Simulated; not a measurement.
# Au4Br2Cd2Bi2, RPBE: a self-consistent calculation at fixed positions

Program: an electronic-structure code (development build), plane waves with its own PAW datasets. The cell is a known structure type with other elements put in, at an estimated volume. It was generated, and needn't be a real material.

## Input

Lengths are in Å, energies in eV and positions fractional. Keys for the starting density, mixing and convergence are left out.

```yaml
crystal:
  lattice:
    - [8.213091, 0.0, 0.0]
    - [0.0, 4.480842, 0.0]
    - [-1.31086, 0.0, 6.426404]
  atoms:
    - { symbol: Au, position: [0.864, 0.25, 0.513] }
    - { symbol: Au, position: [0.136, 0.75, 0.487] }
    - { symbol: Au, position: [0.4, 0.25, 0.555] }
    - { symbol: Au, position: [0.6, 0.75, 0.445] }
    - { symbol: Br, position: [0.8182, 0.75, 0.036] }
    - { symbol: Br, position: [0.1818, 0.25, 0.964] }
    - { symbol: Cd, position: [0.9092, 0.75, 0.6637] }
    - { symbol: Cd, position: [0.0908, 0.25, 0.3363] }
    - { symbol: Bi, position: [0.5954, 0.25, 0.3101] }
    - { symbol: Bi, position: [0.4046, 0.75, 0.6899] }
kpoints:
  mp_grid: { grid: [3, 4, 3], shift: [0.5, 0.5, 0.5] }
magnetization:
  spin_polarized: false
scf:
  occupations: { method: fermi_dirac }
  lower_state_search: "off"
hamiltonian:
  pseudopotentials: { kind: paw }
  xc: rpbe
basis:
  ecutwfc: 420
```

## Result

- Free energy: -99572.1646 eV per cell, -9957.2165 eV per atom (its zero depends on the PAW datasets)
- Energy extrapolated to zero smearing: -99572.1017 eV per cell
- Valence electrons: 160
- k-points at the start of the run: 10
- Spin: not polarised

Electrons near each atom are the smooth valence density's integral over a sphere (radii in Å: Au 1.40, Br 1.40, Cd 1.40, Bi 1.40). The spheres may overlap, only waves up to 11 Å⁻¹ are summed, and the values aren't ionic charges.

| Atom | Electrons |
|---|---|
| Au 1 | 18.43 |
| Au 2 | 18.43 |
| Au 3 | 18.44 |
| Au 4 | 18.44 |
| Br 5 | 6.06 |
| Br 6 | 6.06 |
| Cd 7 | 19.23 |
| Cd 8 | 19.23 |
| Bi 9 | 13.54 |
| Bi 10 | 13.54 |

Long-wave Fourier components of the smooth valence density, as its integral over the cell times exp(-iG·r), in electrons:

| h k l | d, Å | Re | Im |
|---|---|---|---|
| 1 0 0 | 8.047 | 9.10 | 0.00 |
| 0 0 1 | 6.426 | -82.3 | 0.00 |
| 1 0 -1 | 5.597 | -3.18 | 0.00 |
| 1 0 1 | 4.594 | 1.90 | 0.00 |
| 2 0 0 | 4.024 | 19.7 | 0.00 |
| 1 1 0 | 3.915 | -8.47 | 0.00 |
| 1 -1 0 | 3.915 | 8.47 | 0.00 |
| 2 0 -1 | 3.766 | 31.7 | 0.00 |
| 0 1 1 | 3.676 | -30.3 | 0.00 |
| 0 1 -1 | 3.676 | 30.3 | 0.00 |
| 1 1 -1 | 3.498 | 4.96 | 0.00 |
| 1 -1 -1 | 3.498 | -4.96 | 0.00 |
| 1 0 -2 | 3.213 | -0.80 | 0.00 |
| 0 0 2 | 3.213 | 24.3 | 0.00 |

This state isn't known to be the ground state.
